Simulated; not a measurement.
# As10, r2SCAN: a self-consistent calculation at fixed positions

Program: an electronic-structure code (development build), plane waves with its own PAW datasets. The cell is a slab in vacuum. It was generated, and needn't be a real material.

## Input

Lengths are in Å, energies in eV and positions fractional. Keys for the starting density, mixing and convergence are left out.

```yaml
crystal:
  lattice:
    - [4.04734, 0.0, 0.0]
    - [1.950861, 3.564167, 0.0]
    - [0.0, 0.0, 31.149069]
  atoms:
    - { symbol: As, position: [0.097288, 0.148619, 0.27288135] }
    - { symbol: As, position: [0.380717, 0.505089, 0.3778981] }
    - { symbol: As, position: [0.713605, 0.790499, 0.49295872] }
    - { symbol: As, position: [0.033148, 0.150058, 0.60132571] }
    - { symbol: As, position: [0.383136, 0.508914, 0.70391954] }
    - { symbol: As, position: [0.470463, 0.452724, 0.30682724] }
    - { symbol: As, position: [0.768271, 0.803346, 0.41254918] }
    - { symbol: As, position: [0.129087, 0.115184, 0.52353307] }
    - { symbol: As, position: [0.434558, 0.468616, 0.62357999] }
    - { symbol: As, position: [0.676875, 0.859452, 0.72711865] }
kpoints:
  mp_grid: { grid: [5, 5, 1], shift: [0.5, 0.0, 0.0] }
magnetization:
  spin_polarized: false
scf:
  occupations: { method: fermi_dirac, width: 0.02 }
  lower_state_search: "off"
hamiltonian:
  pseudopotentials: { kind: paw }
  xc: r2scan
efield:
  axis: 3
  dipole_correction: true
basis:
  ecutwfc: 500
```

## Result

- Free energy: -48639.7386 eV per cell, -4863.9739 eV per atom (its zero depends on the PAW datasets)
- Energy extrapolated to zero smearing: -48639.7326 eV per cell
- Valence electrons: 150
- k-points at the start of the run: 13
- Spin: not polarised

Electrons near each atom are the smooth valence density's integral over a sphere (radii in Å: As 1.40). The spheres may overlap, only waves up to 11 Å⁻¹ are summed, and the values aren't ionic charges.

| Atom | Electrons |
|---|---|
| As 1 | 13.85 |
| As 2 | 14.20 |
| As 3 | 14.10 |
| As 4 | 14.24 |
| As 5 | 14.13 |
| As 6 | 14.18 |
| As 7 | 13.97 |
| As 8 | 14.12 |
| As 9 | 14.22 |
| As 10 | 14.04 |

Long-wave Fourier components of the smooth valence density, as its integral over the cell times exp(-iG·r), in electrons:

| h k l | d, Å | Re | Im |
|---|---|---|---|
| 0 0 1 | 31.149 | -89.5 | 3.04 |
| 0 0 2 | 15.575 | -11.1 | -2.37 |
| 0 0 3 | 10.383 | 33.7 | 0.82 |
| 0 0 4 | 7.787 | 8.71 | -2.35 |
| 0 0 5 | 6.230 | -21.0 | 4.39 |
| 0 0 6 | 5.191 | -11.8 | -2.29 |
| 0 0 7 | 4.450 | 17.7 | -1.01 |
| 0 0 8 | 3.894 | 29.4 | -2.59 |
| 0 1 0 | 3.564 | -8.64 | 0.11 |
| 1 0 0 | 3.550 | -15.9 | -6.33 |
| 0 1 1 | 3.541 | -5.56 | 0.10 |
| 0 1 -1 | 3.541 | 8.11 | -5.75 |
| 1 0 1 | 3.527 | -0.59 | -5.46 |
| 1 0 -1 | 3.527 | 8.17 | 6.51 |

This state isn't known to be the ground state.
